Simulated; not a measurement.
# W2Te4, r2SCAN: a self-consistent calculation at fixed positions

Program: an electronic-structure code (development build), plane waves with its own PAW datasets. The cell is a known structure type with other elements put in, at an estimated volume. It was generated, and needn't be a real material.

## Input

Lengths are in Å, energies in eV and positions fractional. Keys for the starting density, mixing and convergence are left out.

```yaml
crystal:
  lattice:
    - [3.477045, 0.0, 0.0]
    - [-1.738522, 3.011214, 0.0]
    - [0.0, 0.0, 13.730195]
  atoms:
    - { symbol: W, position: [0.33333, 0.66667, 0.25] }
    - { symbol: W, position: [0.66666, 0.33333, 0.75] }
    - { symbol: Te, position: [0.33333, 0.66667, 0.6211] }
    - { symbol: Te, position: [0.66666, 0.33333, 0.1211] }
    - { symbol: Te, position: [0.33333, 0.66667, 0.8789] }
    - { symbol: Te, position: [0.66667, 0.33334, 0.3789] }
kpoints:
  mp_grid: { grid: [6, 6, 2], shift: [0.0, 0.0, 0.0] }
magnetization:
  spin_polarized: false
scf:
  occupations: { method: cold, width: 0.0979 }
  lower_state_search: "off"
hamiltonian:
  pseudopotentials: { kind: paw }
  xc: r2scan
basis:
  ecutwfc: 500
```

## Result

- Free energy: -48774.1120 eV per cell, -8129.0187 eV per atom (its zero depends on the PAW datasets)
- Energy extrapolated to zero smearing: -48774.1120 eV per cell
- Valence electrons: 92
- k-points at the start of the run: 14
- Spin: not polarised

Electrons near each atom are the smooth valence density's integral over a sphere (radii in Å: W 1.40, Te 1.40). The spheres may overlap, only waves up to 11 Å⁻¹ are summed, and the values aren't ionic charges.

| Atom | Electrons |
|---|---|
| W 1 | 12.56 |
| W 2 | 12.56 |
| Te 3 | 14.33 |
| Te 4 | 14.33 |
| Te 5 | 14.33 |
| Te 6 | 14.33 |

Long-wave Fourier components of the smooth valence density, as the integral over the cell of the density times exp(-iG·r), in electrons:

| h k l | d, Å | Re | Im |
|---|---|---|---|
| 0 0 2 | 6.865 | -21.6 | 0.00 |
| 0 0 4 | 3.433 | -24.7 | 0.00 |
| 0 1 0 | 3.011 | -26.3 | 0.00 |
| 1 0 0 | 3.011 | -26.3 | 0.00 |
| 1 -1 0 | 3.011 | -26.3 | 0.00 |
| 0 1 1 | 2.941 | -9.60 | 0.00 |
| 0 1 -1 | 2.941 | 9.60 | 0.00 |
| 1 0 1 | 2.941 | 9.60 | 0.00 |
| 1 0 -1 | 2.941 | -9.60 | 0.00 |
| 1 -1 1 | 2.941 | -9.60 | 0.00 |
| 1 -1 -1 | 2.941 | 9.60 | 0.00 |
| 0 1 2 | 2.758 | 5.68 | 0.00 |
| 0 1 -2 | 2.758 | 5.68 | 0.00 |
| 1 0 2 | 2.758 | 5.68 | 0.00 |

This state isn't known to be the ground state.
